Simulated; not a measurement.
# F6AsK, BLYP: a self-consistent calculation at fixed positions

Program: an electronic-structure code (development build), plane waves with its own PAW datasets. The cell is strained, with displaced atoms. It was generated, and needn't be a real material.

## Input

Lengths are in Å, energies in eV and positions fractional. Keys for the starting density, mixing and convergence are left out.

```yaml
crystal:
  lattice:
    - [3.780037, 2.226827, 2.463499]
    - [-3.771039, 2.210576, 2.464084]
    - [-0.009574, -4.420439, 2.448862]
  atoms:
    - { symbol: F, position: [0.229506, 0.28202, 0.910617] }
    - { symbol: F, position: [0.925626, 0.283732, 0.251751] }
    - { symbol: F, position: [0.279135, 0.891316, 0.226599] }
    - { symbol: F, position: [0.065408, 0.773189, 0.742876] }
    - { symbol: F, position: [0.734677, 0.748053, 0.054795] }
    - { symbol: F, position: [0.779771, 0.086362, 0.747165] }
    - { symbol: As, position: [0.000574, 0.987402, 0.023698] }
    - { symbol: K, position: [0.434489, 0.539348, 0.442386] }
kpoints:
  mp_grid: { grid: [4, 4, 4], shift: [0.5, 0.0, 0.5] }
magnetization:
  spin_polarized: false
scf:
  occupations: { method: fermi_dirac, width: 0.0647 }
  lower_state_search: "off"
hamiltonian:
  pseudopotentials: { kind: paw }
  xc: blyp
basis:
  ecutwfc: 420
```

## Result

- Free energy: -11276.1989 eV per cell, -1409.5249 eV per atom (its zero depends on the PAW datasets)
- Energy extrapolated to zero smearing: -11276.1989 eV per cell
- Valence electrons: 66
- k-points at the start of the run: 32
- Spin: not polarised

Electrons near each atom are the smooth valence density's integral over a sphere (radii in Å: F 0.96, As 1.40, K 1.40). The spheres may overlap, only waves up to 11 Å⁻¹ are summed, and the values aren't ionic charges.

| Atom | Electrons |
|---|---|
| F 1 | 6.66 |
| F 2 | 6.67 |
| F 3 | 6.73 |
| F 4 | 6.76 |
| F 5 | 6.75 |
| F 6 | 6.72 |
| As 7 | 16.22 |
| K 8 | 7.82 |

Long-wave Fourier components of the smooth valence density, as its integral over the cell times exp(-iG·r), in electrons:

| h k l | d, Å | Re | Im |
|---|---|---|---|
| 0 0 1 | 4.923 | 17.6 | -2.72 |
| 1 0 0 | 4.914 | 17.7 | -2.47 |
| 0 1 0 | 4.904 | 14.1 | 3.42 |
| 1 0 -1 | 3.826 | 18.0 | -1.47 |
| 0 1 -1 | 3.811 | 14.8 | -2.12 |
| 1 -1 0 | 3.776 | 15.2 | 5.91 |
| 1 1 0 | 3.230 | 15.0 | 0.09 |
| 0 1 1 | 3.214 | 15.0 | 2.87 |
| 1 0 1 | 3.211 | 12.0 | 4.69 |
| 1 1 -1 | 3.032 | 14.1 | 0.57 |
| 1 -1 -1 | 3.001 | 13.7 | -4.45 |
| 1 -1 1 | 2.991 | 15.8 | 0.04 |
| 0 0 2 | 2.462 | -2.02 | -0.40 |
| 1 1 1 | 2.459 | -20.3 | -2.32 |

This state isn't known to be the ground state.
